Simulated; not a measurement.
# ReO6MgY2, RPBE: a self-consistent calculation at fixed positions

Program: an electronic-structure code (development build), plane waves with its own PAW datasets. The cell is a known structure type with other elements put in, at an estimated volume. It was generated, and needn't be a real material.

## Input

Lengths are in Å, energies in eV and positions fractional. Keys for the starting density, mixing and convergence are left out.

```yaml
crystal:
  lattice:
    - [0.0, 5.384026, 0.0]
    - [5.384026, 0.0, 0.0]
    - [2.692013, 2.692013, -3.828777]
  atoms:
    - { symbol: Re, position: [0.0, 0.0, 0.0] }
    - { symbol: O, position: [0.2466, 0.2466, 0.0] }
    - { symbol: O, position: [0.2466, 0.7534, 0.0] }
    - { symbol: O, position: [0.7534, 0.7534, 0.0] }
    - { symbol: O, position: [0.7534, 0.2466, 0.0] }
    - { symbol: Mg, position: [0.5, 0.5, 0.0] }
    - { symbol: O, position: [0.2471, 0.2471, 0.5058] }
    - { symbol: O, position: [0.7529, 0.7529, 0.4942] }
    - { symbol: "Y", position: [0.75, 0.25, 0.5] }
    - { symbol: "Y", position: [0.25, 0.75, 0.5] }
kpoints:
  mp_grid: { grid: [4, 4, 5], shift: [0.0, 0.0, 0.5] }
magnetization:
  spin_polarized: true
  magnetic_field: -2.37
scf:
  occupations: { method: fermi_dirac }
hamiltonian:
  pseudopotentials: { kind: paw }
  xc: rpbe
basis:
  ecutwfc: 420
```

## Result

- Free energy: -23941.0125 eV per cell, -2394.1013 eV per atom (its zero depends on the PAW datasets)
- Energy extrapolated to zero smearing: -23940.9371 eV per cell
- Valence electrons: 83
- k-points at the start of the run: 27
- Spin: collinear
- Total spin moment of the cell: about -1.3 μB

Electrons near each atom are the smooth valence density's integral over a sphere (radii in Å: Re 1.40, O 0.95, Mg 1.40, Y 1.40). The spheres may overlap, only waves up to 11 Å⁻¹ are summed, and the values aren't ionic charges. The spin moments are the program's own, from other spheres that don't overlap.

| Atom | Electrons | Spin moment, μB |
|---|---|---|
| Re 1 | 15.42 | -0.47 |
| O 2 | 5.83 | -0.02 |
| O 3 | 5.83 | -0.03 |
| O 4 | 5.83 | -0.02 |
| O 5 | 5.83 | -0.03 |
| Mg 6 | 10.82 | 0.00 |
| O 7 | 5.82 | -0.02 |
| O 8 | 5.82 | -0.02 |
| Y 9 | 8.69 | -0.04 |
| Y 10 | 8.69 | -0.04 |

Long-wave Fourier components of the smooth valence density, as its integral over the cell times exp(-iG·r), in electrons:

| h k l | d, Å | Re | Im |
|---|---|---|---|
| 0 1 0 | 4.404 | 3.31 | 0.00 |
| 0 1 1 | 4.404 | 3.31 | 0.00 |
| 1 0 0 | 4.404 | 3.31 | 0.00 |
| 1 0 1 | 4.404 | 3.31 | 0.00 |
| 0 0 1 | 3.829 | 15.0 | 0.00 |
| 1 1 1 | 3.807 | 15.0 | 0.00 |
| 1 -1 0 | 3.807 | 15.0 | 0.00 |
| 1 1 0 | 2.700 | 14.9 | 0.00 |
| 1 1 2 | 2.700 | 14.8 | 0.00 |
| 1 -1 1 | 2.700 | 14.8 | 0.00 |
| 1 -1 -1 | 2.700 | 14.8 | 0.00 |
| 0 2 1 | 2.692 | 14.8 | 0.00 |
| 2 0 1 | 2.692 | 14.8 | 0.00 |
| 0 1 2 | 2.306 | -0.48 | 0.00 |

This state isn't known to be the ground state.
